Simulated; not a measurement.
# O4Cl2Cd2Bi2, a composed functional: a self-consistent calculation at fixed positions

Program: an electronic-structure code (development build), plane waves with its own PAW datasets. The cell is a known structure type with other elements put in, at an estimated volume, with no exact symmetry. It was generated, and needn't be a real material.

## Input

Lengths are in Å, energies in eV and positions fractional. Keys for the starting density, mixing and convergence are left out.

```yaml
crystal:
  lattice:
    - [7.68662649, 0.0123714, 0.00995981]
    - [0.00674966, 4.20018857, -0.00362482]
    - [-1.21904059, -0.00717226, 6.02470749]
  atoms:
    - { symbol: O, position: [0.861314, 0.2504, 0.501062] }
    - { symbol: O, position: [0.130056, 0.761535, 0.494263] }
    - { symbol: O, position: [0.42066, 0.293077, 0.570446] }
    - { symbol: O, position: [0.607376, 0.735768, 0.440473] }
    - { symbol: Cl, position: [0.822346, 0.727754, 0.03162] }
    - { symbol: Cl, position: [0.147421, 0.27706, 0.939147] }
    - { symbol: Cd, position: [0.908308, 0.701867, 0.661431] }
    - { symbol: Cd, position: [0.074858, 0.270062, 0.319736] }
    - { symbol: Bi, position: [0.595758, 0.220139, 0.304996] }
    - { symbol: Bi, position: [0.401938, 0.757546, 0.690196] }
kpoints:
  mp_grid: { grid: [3, 4, 3], shift: [0.0, 0.0, 0.0] }
magnetization:
  spin_polarized: false
scf:
  occupations: { method: fermi_dirac }
  lower_state_search: "off"
hamiltonian:
  pseudopotentials: { kind: paw }
  xc:
    exchange: { pbe: { weight: 1.0, kappa: 1.097, mu: 0.1877 } }
    correlation: lda
basis:
  ecutwfc: 420
```

## Result

- Free energy: -45944.5497 eV per cell, -4594.4550 eV per atom (its zero depends on the PAW datasets)
- Energy extrapolated to zero smearing: -45944.5497 eV per cell
- Valence electrons: 108
- k-points at the start of the run: 19
- Spin: not polarised

Electrons near each atom are the smooth valence density's integral over a sphere (radii in Å: O 0.95, Cl 1.28, Cd 1.40, Bi 1.40). The spheres may overlap, only waves up to 11 Å⁻¹ are summed, and the values aren't ionic charges.

| Atom | Electrons |
|---|---|
| O 1 | 5.69 |
| O 2 | 5.64 |
| O 3 | 5.69 |
| O 4 | 5.67 |
| Cl 5 | 6.27 |
| Cl 6 | 6.26 |
| Cd 7 | 18.74 |
| Cd 8 | 18.64 |
| Bi 9 | 12.73 |
| Bi 10 | 12.73 |

Long-wave Fourier components of the smooth valence density, as its integral over the cell times exp(-iG·r), in electrons:

| h k l | d, Å | Re | Im |
|---|---|---|---|
| 1 0 0 | 7.536 | 15.2 | 3.25 |
| 0 0 1 | 6.026 | -35.9 | 0.13 |
| 1 0 -1 | 5.237 | -3.08 | -0.37 |
| 1 0 1 | 4.310 | 0.49 | -2.86 |
| 0 1 0 | 4.200 | -7.39 | -0.24 |
| 2 0 0 | 3.768 | 20.4 | 0.14 |
| 1 1 0 | 3.673 | -15.7 | -2.17 |
| 1 -1 0 | 3.664 | 3.27 | 0.71 |
| 2 0 -1 | 3.522 | 24.7 | 0.17 |
| 0 1 -1 | 3.449 | 37.5 | 2.16 |
| 0 1 1 | 3.443 | -32.7 | -5.25 |
| 1 1 -1 | 3.282 | 1.96 | 0.50 |
| 1 -1 -1 | 3.271 | -6.40 | 1.57 |
| 0 0 2 | 3.013 | -5.32 | -1.16 |

This state isn't known to be the ground state.
